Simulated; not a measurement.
# F6CsCl, a composed functional: a self-consistent calculation at fixed positions

Program: an electronic-structure code (development build), plane waves with its own PAW datasets. The cell is a known structure type with other elements put in, then strained and with its atoms displaced. It was generated, and needn't be a real material.

## Input

Lengths are in Å, energies in eV and positions fractional. Keys for the starting density, mixing and convergence are left out.

```yaml
crystal:
  lattice:
    - [5.162662, -0.008992, 0.007618]
    - [-0.593449, 5.10678, -2.7e-05]
    - [-0.575868, -0.650035, 5.122963]
  atoms:
    - { symbol: F, position: [0.079271, 0.805615, 0.699586] }
    - { symbol: F, position: [0.697934, 0.066806, 0.806625] }
    - { symbol: F, position: [0.803048, 0.693353, 0.073718] }
    - { symbol: F, position: [0.911409, 0.190298, 0.294406] }
    - { symbol: F, position: [0.296845, 0.926523, 0.198426] }
    - { symbol: F, position: [0.193684, 0.299091, 0.910371] }
    - { symbol: Cs, position: [0.499238, 0.492551, 0.498381] }
    - { symbol: Cl, position: [0.011878, 0.008455, 0.990093] }
kpoints:
  mp_grid: { grid: [4, 4, 4], shift: [0.0, 0.5, 0.0] }
magnetization:
  spin_polarized: false
scf:
  occupations: { method: fermi_dirac, width: 0.0165 }
  lower_state_search: "off"
hamiltonian:
  pseudopotentials: { kind: paw }
  xc:
    exchange: { pbe: { weight: 1.0, kappa: 0.805, mu: 0.273 } }
    correlation: { pbe: { weight: 1.0, beta: 0.0725 } }
basis:
  ecutwfc: 420
```

## Result

- Free energy: -11677.6104 eV per cell, -1459.7013 eV per atom (its zero depends on the PAW datasets)
- Energy extrapolated to zero smearing: -11677.6104 eV per cell
- Valence electrons: 58
- k-points at the start of the run: 32
- Spin: not polarised

Electrons near each atom are the smooth valence density's integral over a sphere (radii in Å: F 0.96, Cs 1.40, Cl 1.28). The spheres may overlap, only waves up to 11 Å⁻¹ are summed, and the values aren't ionic charges.

| Atom | Electrons |
|---|---|
| F 1 | 6.61 |
| F 2 | 6.60 |
| F 3 | 6.58 |
| F 4 | 6.59 |
| F 5 | 6.61 |
| F 6 | 6.63 |
| Cs 7 | 6.69 |
| Cl 8 | 6.55 |

Long-wave Fourier components of the smooth valence density, as its integral over the cell times exp(-iG·r), in electrons:

| h k l | d, Å | Re | Im |
|---|---|---|---|
| 0 0 1 | 5.124 | 10.8 | 0.60 |
| 1 0 0 | 5.088 | 10.6 | 0.01 |
| 0 1 0 | 5.065 | 11.1 | -0.28 |
| 1 0 -1 | 3.857 | 7.12 | -0.16 |
| 0 1 -1 | 3.853 | 7.71 | -0.09 |
| 1 -1 0 | 3.850 | 7.64 | -0.40 |
| 1 0 1 | 3.406 | 7.02 | 0.67 |
| 0 1 1 | 3.395 | 5.88 | 0.13 |
| 1 1 0 | 3.375 | 6.04 | -0.20 |
| 1 -1 1 | 3.081 | 4.72 | 0.92 |
| 1 -1 -1 | 3.075 | 5.85 | -0.71 |
| 1 1 -1 | 3.062 | 4.96 | 0.09 |
| 1 1 1 | 2.626 | -25.5 | -1.69 |
| 0 0 2 | 2.562 | -6.40 | 0.75 |

This state isn't known to be the ground state.
